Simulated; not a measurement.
# Yb4F12, PBE: a self-consistent calculation at fixed positions

Program: an electronic-structure code (development build), plane waves with its own PAW datasets. The cell is a known structure type with other elements put in, at an estimated volume. It was generated, and needn't be a real material.

## Input

Lengths are in Å, energies in eV and positions fractional. Keys for the starting density, mixing and convergence are left out.

```yaml
crystal:
  lattice:
    - [6.274423, 0.0, 0.0]
    - [0.0, 6.735893, 0.0]
    - [0.0, 0.0, 4.290397]
  atoms:
    - { symbol: Yb, position: [0.367, 0.25, 0.059] }
    - { symbol: Yb, position: [0.133, 0.75, 0.559] }
    - { symbol: Yb, position: [0.867, 0.25, 0.441] }
    - { symbol: Yb, position: [0.633, 0.75, 0.941] }
    - { symbol: F, position: [0.525, 0.25, 0.584] }
    - { symbol: F, position: [0.975, 0.75, 0.084] }
    - { symbol: F, position: [0.025, 0.25, 0.916] }
    - { symbol: F, position: [0.475, 0.75, 0.416] }
    - { symbol: F, position: [0.166, 0.066, 0.377] }
    - { symbol: F, position: [0.334, 0.934, 0.877] }
    - { symbol: F, position: [0.666, 0.434, 0.123] }
    - { symbol: F, position: [0.834, 0.566, 0.623] }
    - { symbol: F, position: [0.834, 0.934, 0.623] }
    - { symbol: F, position: [0.666, 0.066, 0.123] }
    - { symbol: F, position: [0.334, 0.566, 0.877] }
    - { symbol: F, position: [0.166, 0.434, 0.377] }
kpoints:
  mp_grid: { grid: [3, 3, 4], shift: [0.0, 0.0, 0.5] }
magnetization:
  spin_polarized: false
scf:
  occupations: { method: fermi_dirac }
  lower_state_search: "off"
hamiltonian:
  pseudopotentials: { kind: paw }
  xc: pbe
basis:
  ecutwfc: 420
```

## Result

- Free energy: -64903.9709 eV per cell, -4056.4982 eV per atom (its zero depends on the PAW datasets)
- Energy extrapolated to zero smearing: -64903.3230 eV per cell
- Valence electrons: 180
- k-points at the start of the run: 8
- Spin: not polarised

Electrons near each atom are the smooth valence density's integral over a sphere (radii in Å: Yb 1.40, F 0.96). The spheres may overlap, only waves up to 11 Å⁻¹ are summed, and the values aren't ionic charges.

| Atom | Electrons |
|---|---|
| Yb 1 | 21.99 |
| Yb 2 | 21.99 |
| Yb 3 | 21.99 |
| Yb 4 | 21.99 |
| F 5 | 6.75 |
| F 6 | 6.75 |
| F 7 | 6.75 |
| F 8 | 6.75 |
| F 9 | 6.77 |
| F 10 | 6.77 |
| F 11 | 6.77 |
| F 12 | 6.77 |
| F 13 | 6.77 |
| F 14 | 6.77 |
| F 15 | 6.77 |
| F 16 | 6.77 |

Long-wave Fourier components of the smooth valence density, as its integral over the cell times exp(-iG·r), in electrons:

| h k l | d, Å | Re | Im |
|---|---|---|---|
| 0 1 1 | 3.619 | -27.4 | 0.00 |
| 0 1 -1 | 3.619 | 27.4 | 0.00 |
| 1 0 1 | 3.542 | -41.1 | 0.00 |
| 1 0 -1 | 3.542 | -41.1 | 0.00 |
| 0 2 0 | 3.368 | -61.0 | 0.00 |
| 2 0 0 | 3.137 | -7.37 | 0.00 |
| 1 1 1 | 3.135 | -37.9 | 0.00 |
| 1 1 -1 | 3.135 | -37.9 | 0.00 |
| 1 -1 1 | 3.135 | 37.9 | 0.00 |
| 1 -1 -1 | 3.135 | 37.9 | 0.00 |
| 2 1 0 | 2.844 | 41.0 | 0.00 |
| 2 -1 0 | 2.844 | -41.0 | 0.00 |
| 2 0 1 | 2.532 | -0.10 | 0.00 |
| 2 0 -1 | 2.532 | 0.10 | 0.00 |

This state isn't known to be the ground state.
